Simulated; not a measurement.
# YF, r2SCAN0: a self-consistent calculation at fixed positions

Program: an electronic-structure code (development build), plane waves with its own PAW datasets. The cell is a known structure type with other elements put in, at an estimated volume. It was generated, and needn't be a real material.

## Input

Lengths are in Å, energies in eV and positions fractional. Keys for the starting density, mixing and convergence are left out.

```yaml
crystal:
  lattice:
    - [0.0, 2.636437, 2.636437]
    - [2.636437, 0.0, 2.636437]
    - [2.636437, 2.636437, 0.0]
  atoms:
    - { symbol: "Y", position: [0.0, 0.0, 0.0] }
    - { symbol: F, position: [0.5, 0.5, 0.5] }
kpoints:
  mp_grid: { grid: [4, 4, 4], shift: [0, 0, 0] }
magnetization:
  spin_polarized: false
scf:
  occupations: { method: fermi_dirac }
hamiltonian:
  pseudopotentials: { kind: paw }
  xc: r2scan0
basis:
  ecutwfc: 500
```

## Result

The hybrid ran on the mesh above. Its free energy and density were then corrected to a 6×6×6 mesh, by adding the change that an r2SCAN run showed between the two meshes.

- Free energy: -4669.6493 eV per cell, -2334.8247 eV per atom (its zero depends on the PAW datasets)
- Valence electrons: 18
- k-points at the start of the run: 8
- Spin: not polarised

Electrons near each atom are the smooth valence density's integral over a sphere (radii in Å: Y 1.40, F 0.96). The spheres may overlap, only waves up to 11 Å⁻¹ are summed, and the values aren't ionic charges.

| Atom | Electrons |
|---|---|
| Y 1 | 8.75 |
| F 2 | 6.75 |

Long-wave Fourier components of the smooth valence density, as its integral over the cell times exp(-iG·r), in electrons:

| h k l | d, Å | Re | Im |
|---|---|---|---|
| 0 0 1 | 3.044 | -0.23 | 0.00 |
| 0 1 0 | 3.044 | -0.23 | 0.00 |
| 1 0 0 | 3.044 | -0.23 | 0.00 |
| 1 1 1 | 3.044 | -0.23 | 0.00 |
| 0 1 1 | 2.636 | 9.44 | 0.00 |
| 1 0 1 | 2.636 | 9.44 | 0.00 |
| 1 1 0 | 2.636 | 9.44 | 0.00 |
| 0 1 -1 | 1.864 | 6.18 | 0.00 |
| 1 0 -1 | 1.864 | 6.18 | 0.00 |
| 1 1 2 | 1.864 | 6.18 | 0.00 |
| 1 2 1 | 1.864 | 6.18 | 0.00 |
| 1 -1 0 | 1.864 | 6.18 | 0.00 |
| 2 1 1 | 1.864 | 6.18 | 0.00 |
| 0 1 2 | 1.590 | -1.39 | 0.00 |

This state isn't known to be the ground state.
